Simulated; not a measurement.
# SnHfPt, r2SCAN: a self-consistent calculation at fixed positions

Program: an electronic-structure code (development build), plane waves with its own PAW datasets. The cell is a known structure type with other elements put in, then strained and with its atoms displaced. It was generated, and needn't be a real material.

## Input

Lengths are in Å, energies in eV and positions fractional. Keys for the starting density, mixing and convergence are left out.

```yaml
crystal:
  lattice:
    - [0.002612, 3.17277, 3.15072]
    - [3.14571, -0.027267, 3.180599]
    - [3.122853, 3.179791, -0.00441]
  atoms:
    - { symbol: Sn, position: [0.57342, 0.404327, 0.50302] }
    - { symbol: Hf, position: [0.990945, 0.928449, 0.052962] }
    - { symbol: Pt, position: [0.213405, 0.261844, 0.215247] }
kpoints:
  mp_grid: { grid: [5, 5, 5], shift: [0.5, 0.0, 0.0] }
magnetization:
  spin_polarized: false
scf:
  occupations: { method: fermi_dirac }
  lower_state_search: "off"
hamiltonian:
  pseudopotentials: { kind: paw }
  xc: r2scan
basis:
  ecutwfc: 500
```

## Result

- Free energy: -34310.0796 eV per cell, -11436.6932 eV per atom (its zero depends on the PAW datasets)
- Energy extrapolated to zero smearing: -34310.0786 eV per cell
- Valence electrons: 58
- k-points at the start of the run: 63
- Spin: not polarised

Electrons near each atom are the smooth valence density's integral over a sphere (radii in Å: Sn 1.40, Hf 1.40, Pt 1.40). The spheres may overlap, only waves up to 11 Å⁻¹ are summed, and the values aren't ionic charges.

| Atom | Electrons |
|---|---|
| Sn 1 | 12.65 |
| Hf 2 | 24.06 |
| Pt 3 | 17.52 |

Long-wave Fourier components of the smooth valence density, as the integral over the cell of the density times exp(-iG·r), in electrons:

| h k l | d, Å | Re | Im |
|---|---|---|---|
| 0 1 0 | 3.683 | 8.67 | -9.70 |
| 0 0 1 | 3.648 | 11.7 | -18.6 |
| 1 1 1 | 3.642 | 5.02 | 14.0 |
| 1 0 0 | 3.638 | 13.8 | -7.06 |
| 1 0 1 | 3.190 | 14.7 | -13.9 |
| 1 1 0 | 3.168 | 12.9 | 8.14 |
| 0 1 1 | 3.133 | 13.6 | 5.10 |
| 0 1 -1 | 2.260 | 22.1 | 11.1 |
| 1 -1 0 | 2.242 | 22.8 | -8.16 |
| 1 2 1 | 2.236 | 22.8 | 14.1 |
| 2 1 1 | 2.236 | 25.2 | 5.46 |
| 1 1 2 | 2.228 | 25.7 | 2.65 |
| 1 0 -1 | 2.219 | 25.5 | 2.76 |
| 1 -1 1 | 1.930 | 9.45 | -8.36 |

This state isn't known to be the ground state.
